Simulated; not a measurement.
# Sn2Lu2Au2, PBE: a self-consistent calculation at fixed positions

Program: an electronic-structure code (development build), plane waves with its own PAW datasets. The cell is a known structure type with other elements put in, at an estimated volume. It was generated, and needn't be a real material.

## Input

Lengths are in Å, energies in eV and positions fractional. Keys for the starting density, mixing and convergence are left out.

```yaml
crystal:
  lattice:
    - [4.548984, 0.0, 0.0]
    - [-2.274492, 3.93954, 0.0]
    - [0.0, 0.0, 7.392476]
  atoms:
    - { symbol: Sn, position: [0.3333, 0.6667, 0.2886] }
    - { symbol: Sn, position: [0.6666, 0.3333, 0.7886] }
    - { symbol: Lu, position: [0.0, 0.0, 0.9941] }
    - { symbol: Lu, position: [0.0, 0.0, 0.4941] }
    - { symbol: Au, position: [0.3333, 0.6667, 0.7] }
    - { symbol: Au, position: [0.6666, 0.3333, 0.2] }
kpoints:
  mp_grid: { grid: [5, 5, 3], shift: [0.0, 0.0, 0.0] }
magnetization:
  spin_polarized: false
scf:
  occupations: { method: fermi_dirac }
  lower_state_search: "off"
hamiltonian:
  pseudopotentials: { kind: paw }
  xc: pbe
basis:
  ecutwfc: 420
```

## Result

- Free energy: -67815.9930 eV per cell, -11302.6655 eV per atom (its zero depends on the PAW datasets)
- Energy extrapolated to zero smearing: -67815.9739 eV per cell
- Valence electrons: 116
- k-points at the start of the run: 24
- Spin: not polarised

Electrons near each atom are the smooth valence density's integral over a sphere (radii in Å: Sn 1.40, Lu 1.40, Au 1.40). The spheres may overlap, only waves up to 11 Å⁻¹ are summed, and the values aren't ionic charges.

| Atom | Electrons |
|---|---|
| Sn 1 | 12.48 |
| Sn 2 | 12.48 |
| Lu 3 | 22.84 |
| Lu 4 | 22.84 |
| Au 5 | 18.00 |
| Au 6 | 18.00 |

Long-wave Fourier components of the smooth valence density, as the integral over the cell of the density times exp(-iG·r), in electrons:

| h k l | d, Å | Re | Im |
|---|---|---|---|
| 0 1 0 | 3.939 | 15.0 | 0.00 |
| 1 0 0 | 3.939 | 15.0 | -0.01 |
| 1 -1 0 | 3.939 | 15.0 | -0.01 |
| 0 0 2 | 3.696 | -1.03 | -4.30 |
| 0 1 1 | 3.477 | -6.24 | -10.9 |
| 0 1 -1 | 3.477 | 6.24 | -10.9 |
| 1 0 1 | 3.477 | 6.23 | 10.9 |
| 1 0 -1 | 3.477 | -6.24 | 10.9 |
| 1 -1 1 | 3.477 | -6.23 | -10.9 |
| 1 -1 -1 | 3.477 | 6.24 | -10.9 |
| 0 1 2 | 2.696 | 46.9 | 5.08 |
| 0 1 -2 | 2.696 | 46.9 | -5.08 |
| 1 0 2 | 2.696 | 47.0 | 5.08 |
| 1 0 -2 | 2.696 | 47.0 | -5.08 |

This state isn't known to be the ground state.
